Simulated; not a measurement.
# Ni2SnV, a composed functional: a self-consistent calculation at fixed positions

Program: an electronic-structure code (development build), plane waves with its own PAW datasets. The cell is strained, with displaced atoms. It was generated, and needn't be a real material.

## Input

Lengths are in Å, energies in eV and positions fractional. Keys for the starting density, mixing and convergence are left out.

```yaml
crystal:
  lattice:
    - [0.014814, 3.104782, 3.089534]
    - [2.930785, 0.135037, 2.969311]
    - [2.993518, 3.047293, 0.072303]
  atoms:
    - { symbol: Ni, position: [0.24082, 0.288663, 0.288348] }
    - { symbol: Ni, position: [0.718101, 0.772543, 0.771208] }
    - { symbol: Sn, position: [0.98384, 0.07145, 0.035525] }
    - { symbol: V, position: [0.530972, 0.521427, 0.51184] }
kpoints:
  mp_grid: { grid: [5, 5, 5], shift: [0.5, 0.0, 0.0] }
magnetization:
  spin_polarized: false
scf:
  occupations: { method: cold, width: 0.025 }
  lower_state_search: "off"
hamiltonian:
  pseudopotentials: { kind: paw }
  xc: { exchange: rpw86, correlation: pbe }
basis:
  ecutwfc: 420
```

## Result

- Free energy: -20741.6252 eV per cell, -5185.4063 eV per atom (its zero depends on the PAW datasets)
- Energy extrapolated to zero smearing: -20741.6252 eV per cell
- Valence electrons: 63
- k-points at the start of the run: 63
- Spin: not polarised

Electrons near each atom are the smooth valence density's integral over a sphere (radii in Å: Ni 1.38, Sn 1.40, V 1.40). The spheres may overlap, only waves up to 11 Å⁻¹ are summed, and the values aren't ionic charges.

| Atom | Electrons |
|---|---|
| Ni 1 | 17.99 |
| Ni 2 | 18.09 |
| Sn 3 | 12.75 |
| V 4 | 12.34 |

Long-wave Fourier components of the smooth valence density, as the integral over the cell of the density times exp(-iG·r), in electrons:

| h k l | d, Å | Re | Im |
|---|---|---|---|
| 1 1 1 | 3.530 | 4.23 | -2.63 |
| 1 0 0 | 3.507 | -1.96 | 2.48 |
| 0 0 1 | 3.421 | -1.78 | -1.05 |
| 0 1 0 | 3.325 | -2.31 | -2.38 |
| 1 0 1 | 3.003 | -10.9 | -1.66 |
| 1 1 0 | 2.988 | -11.5 | -3.79 |
| 0 1 1 | 2.954 | -10.7 | 3.28 |
| 2 1 1 | 2.190 | 32.1 | -8.82 |
| 1 1 2 | 2.135 | 28.9 | -15.9 |
| 1 0 -1 | 2.119 | 32.2 | 7.89 |
| 1 2 1 | 2.083 | 27.0 | -16.7 |
| 1 -1 0 | 2.078 | 31.1 | 9.32 |
| 0 1 -1 | 2.053 | 32.5 | -1.66 |
| 2 1 2 | 1.851 | -5.96 | 2.00 |

This state isn't known to be the ground state. Spin polarisation was switched off, and a magnetic state may lie much lower.
